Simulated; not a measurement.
# Mo4Se8In, a composed functional: a self-consistent calculation at fixed positions

Program: an electronic-structure code (development build), plane waves with its own PAW datasets. The cell is a known structure type with other elements put in, then strained and with its atoms displaced. It was generated, and needn't be a real material.

## Input

Lengths are in Å, energies in eV and positions fractional. Keys for the starting density, mixing and convergence are left out.

```yaml
crystal:
  lattice:
    - [3.73893, 2.205292, 5.903175]
    - [-3.535808, 2.187314, 5.783579]
    - [0.085992, -4.100963, 5.738893]
  atoms:
    - { symbol: Mo, position: [0.407968, 0.401173, 0.396149] }
    - { symbol: Mo, position: [0.40552, 0.798508, 0.402838] }
    - { symbol: Mo, position: [0.394371, 0.397065, 0.81048] }
    - { symbol: Mo, position: [0.813523, 0.386594, 0.39601] }
    - { symbol: Se, position: [0.630514, 0.642907, 0.627611] }
    - { symbol: Se, position: [0.633868, 0.092387, 0.640277] }
    - { symbol: Se, position: [0.631131, 0.645065, 0.092267] }
    - { symbol: Se, position: [0.087509, 0.637031, 0.635445] }
    - { symbol: Se, position: [0.140704, 0.137389, 0.130532] }
    - { symbol: Se, position: [0.136534, 0.592376, 0.13935] }
    - { symbol: Se, position: [0.135081, 0.140372, 0.594609] }
    - { symbol: Se, position: [0.590856, 0.135907, 0.132681] }
    - { symbol: In, position: [0.003964, 0.997594, 0.9991] }
kpoints:
  mp_grid: { grid: [3, 3, 3], shift: [0.0, 0.5, 0.0] }
magnetization:
  spin_polarized: false
scf:
  occupations: { method: fermi_dirac }
  lower_state_search: "off"
hamiltonian:
  pseudopotentials: { kind: paw }
  xc: { exchange: { b88: 0.66, rpbe: 0.34 }, correlation: lyp }
basis:
  ecutwfc: 420
```

## Result

- Free energy: -69307.2879 eV per cell, -5331.3298 eV per atom (its zero depends on the PAW datasets)
- Energy extrapolated to zero smearing: -69307.1812 eV per cell
- Valence electrons: 197
- k-points at the start of the run: 14
- Spin: not polarised

Electrons near each atom are the smooth valence density's integral over a sphere (radii in Å: Mo 1.40, Se 1.40, In 1.40). The spheres may overlap, only waves up to 11 Å⁻¹ are summed, and the values aren't ionic charges.

| Atom | Electrons |
|---|---|
| Mo 1 | 12.79 |
| Mo 2 | 12.84 |
| Mo 3 | 12.79 |
| Mo 4 | 12.75 |
| Se 5 | 15.34 |
| Se 6 | 15.31 |
| Se 7 | 15.31 |
| Se 8 | 15.19 |
| Se 9 | 15.28 |
| Se 10 | 15.25 |
| Se 11 | 15.25 |
| Se 12 | 15.20 |
| In 13 | 11.93 |

Long-wave Fourier components of the smooth valence density, as its integral over the cell times exp(-iG·r), in electrons:

| h k l | d, Å | Re | Im |
|---|---|---|---|
| 1 0 0 | 6.019 | -14.5 | -10.5 |
| 0 1 0 | 5.890 | -12.7 | -9.59 |
| 0 0 1 | 5.858 | -12.9 | -9.80 |
| 1 1 1 | 5.804 | -14.3 | 10.0 |
| 1 1 0 | 5.183 | 7.16 | -0.10 |
| 1 0 1 | 5.125 | 8.65 | -0.97 |
| 0 1 1 | 5.002 | 9.86 | 0.55 |
| 2 1 1 | 3.661 | 14.5 | -2.02 |
| 1 0 -1 | 3.641 | 12.8 | -2.09 |
| 1 -1 0 | 3.636 | 13.5 | 2.56 |
| 0 1 -1 | 3.628 | 14.0 | -2.30 |
| 1 2 1 | 3.559 | 13.7 | 1.14 |
| 1 1 2 | 3.526 | 12.8 | -0.09 |
| 2 1 0 | 3.149 | 13.7 | -10.3 |

This state isn't known to be the ground state.
